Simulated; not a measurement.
# Tl2Ba3Cl2O5, a composed functional: a self-consistent calculation at fixed positions

Program: an electronic-structure code (development build), plane waves with its own PAW datasets. The cell is a slab in vacuum. It was generated, and needn't be a real material.

## Input

Lengths are in Å, energies in eV and positions fractional. Keys for the starting density, mixing and convergence are left out.

```yaml
crystal:
  lattice:
    - [12.871805, 0.0, 0.0]
    - [1.125856, 4.327691, 0.0]
    - [0.0, 0.0, 13.932602]
  atoms:
    - { symbol: Tl, position: [0.166379, 0.408463, 0.010256] }
    - { symbol: Tl, position: [0.789197, 0.520247, 0.264403] }
    - { symbol: Ba, position: [0.980101, 0.957118, 0.128885] }
    - { symbol: Ba, position: [0.298611, 0.796997, 0.186517] }
    - { symbol: Ba, position: [0.657086, 0.15463, 0.10056] }
    - { symbol: Cl, position: [0.409603, 0.273078, 0.049777] }
    - { symbol: Cl, position: [0.5449, 0.681061, 0.221541] }
    - { symbol: O, position: [0.95835, 0.449057, 0.283547] }
    - { symbol: O, position: [0.177367, 0.901032, 0.014383] }
    - { symbol: O, position: [0.158315, 0.382505, 0.165678] }
    - { symbol: O, position: [0.780277, 0.047627, 0.256231] }
    - { symbol: O, position: [0.798614, 0.578924, 0.10913] }
kpoints:
  mp_grid: { grid: [2, 4, 1], shift: [0.0, 0.0, 0.0] }
magnetization:
  spin_polarized: false
scf:
  occupations: { method: methfessel_paxton, width: 0.1329 }
  lower_state_search: "off"
hamiltonian:
  pseudopotentials: { kind: paw }
  xc:
    exchange: { pbe: { weight: 1.0, kappa: 0.553, mu: 0.2054 } }
    correlation: { pbe: { weight: 1.0, beta: 0.0547 } }
basis:
  ecutwfc: 420
```

## Result

- Free energy: -45621.8620 eV per cell, -3801.8218 eV per atom (its zero depends on the PAW datasets)
- Energy extrapolated to zero smearing: -45621.8619 eV per cell
- Valence electrons: 100
- k-points at the start of the run: 6
- Spin: not polarised

Electrons near each atom are the smooth valence density's integral over a sphere (radii in Å: Tl 1.40, Ba 1.40, Cl 1.28, O 0.95). The spheres may overlap, only waves up to 11 Å⁻¹ are summed, and the values aren't ionic charges.

| Atom | Electrons |
|---|---|
| Tl 1 | 11.28 |
| Tl 2 | 11.34 |
| Ba 3 | 7.28 |
| Ba 4 | 7.32 |
| Ba 5 | 7.35 |
| Cl 6 | 6.19 |
| Cl 7 | 6.21 |
| O 8 | 5.39 |
| O 9 | 5.48 |
| O 10 | 5.49 |
| O 11 | 5.51 |
| O 12 | 5.50 |

Long-wave Fourier components of the smooth valence density, as its integral over the cell times exp(-iG·r), in electrons:

| h k l | d, Å | Re | Im |
|---|---|---|---|
| 0 0 1 | 13.933 | 48.7 | -64.4 |
| 1 0 0 | 12.457 | 13.0 | 2.39 |
| 1 0 1 | 9.287 | 20.0 | -22.6 |
| 1 0 -1 | 9.287 | -10.8 | -7.88 |
| 0 0 2 | 6.966 | -11.3 | -35.2 |
| 2 0 0 | 6.229 | -19.8 | -4.29 |
| 1 0 2 | 6.080 | -4.31 | -25.3 |
| 1 0 -2 | 6.080 | 2.58 | -26.4 |
| 2 0 1 | 5.686 | -4.24 | -1.13 |
| 2 0 -1 | 5.686 | -16.2 | -24.1 |
| 0 0 3 | 4.644 | 1.19 | 3.41 |
| 2 0 2 | 4.643 | -3.50 | -10.9 |
| 2 0 -2 | 4.643 | 5.82 | -20.7 |
| 1 1 0 | 4.450 | -7.26 | -3.70 |

This state isn't known to be the ground state.
